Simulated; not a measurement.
# Al2K2O4, PBEsol: a self-consistent calculation at fixed positions

Program: an electronic-structure code (development build), plane waves with its own PAW datasets. The cell matches entry 2105208 of the Crystallography Open Database, at 1.000 times its volume per atom.

## Input

Lengths are in Å, energies in eV and positions fractional. Keys for the starting density, mixing and convergence are left out.

```yaml
crystal:
  lattice:
    - [0.0, 3.917105, 3.917105]
    - [3.917105, 0.0, 3.917105]
    - [3.917105, 3.917105, 0.0]
  atoms:
    - { symbol: Al, position: [0.125, 0.125, 0.125] }
    - { symbol: Al, position: [0.875, 0.875, 0.875] }
    - { symbol: K, position: [0.375, 0.375, 0.375] }
    - { symbol: K, position: [0.625, 0.625, 0.625] }
    - { symbol: O, position: [0.0, 0.0, 0.0] }
    - { symbol: O, position: [0.5, 0.0, 0.0] }
    - { symbol: O, position: [0.0, 0.0, 0.5] }
    - { symbol: O, position: [0.0, 0.5, 0.0] }
kpoints:
  mp_grid: { grid: [4, 4, 4], shift: [0.0, 0.0, 0.0] }
magnetization:
  spin_polarized: false
scf:
  occupations: { method: fermi_dirac }
  lower_state_search: "off"
hamiltonian:
  pseudopotentials: { kind: paw }
  xc: pbesol
basis:
  ecutwfc: 420
```

## Result

- Free energy: -6334.1880 eV per cell, -791.7735 eV per atom (its zero depends on the PAW datasets)
- Energy extrapolated to zero smearing: -6334.1880 eV per cell
- Valence electrons: 48
- k-points at the start of the run: 8
- Spin: not polarised

Electrons near each atom are the smooth valence density's integral over a sphere (radii in Å: Al 1.40, K 1.40, O 0.95). The spheres may overlap, only waves up to 11 Å⁻¹ are summed, and the values aren't ionic charges.

| Atom | Electrons |
|---|---|
| Al 1 | 5.38 |
| Al 2 | 5.38 |
| K 3 | 7.81 |
| K 4 | 7.81 |
| O 5 | 5.85 |
| O 6 | 5.85 |
| O 7 | 5.85 |
| O 8 | 5.85 |

Long-wave Fourier components of the smooth valence density, as its integral over the cell times exp(-iG·r), in electrons:

| h k l | d, Å | Re | Im |
|---|---|---|---|
| 0 0 1 | 4.523 | 3.54 | 0.00 |
| 0 1 0 | 4.523 | 3.54 | 0.00 |
| 1 0 0 | 4.523 | 3.54 | 0.00 |
| 1 1 1 | 4.523 | -3.54 | 0.00 |
| 1 1 2 | 2.770 | -9.88 | 0.00 |
| 1 2 1 | 2.770 | -9.88 | 0.00 |
| 1 -1 0 | 2.770 | 9.88 | 0.00 |
| 2 1 1 | 2.770 | -9.88 | 0.00 |
| 0 1 -1 | 2.770 | 9.88 | 0.00 |
| 1 0 -1 | 2.770 | 9.88 | 0.00 |
| 0 1 2 | 2.362 | 12.9 | 0.00 |
| 0 2 1 | 2.362 | 12.9 | 0.00 |
| 1 0 2 | 2.362 | 12.9 | 0.00 |
| 1 1 -1 | 2.362 | -12.9 | 0.00 |

This state isn't known to be the ground state.
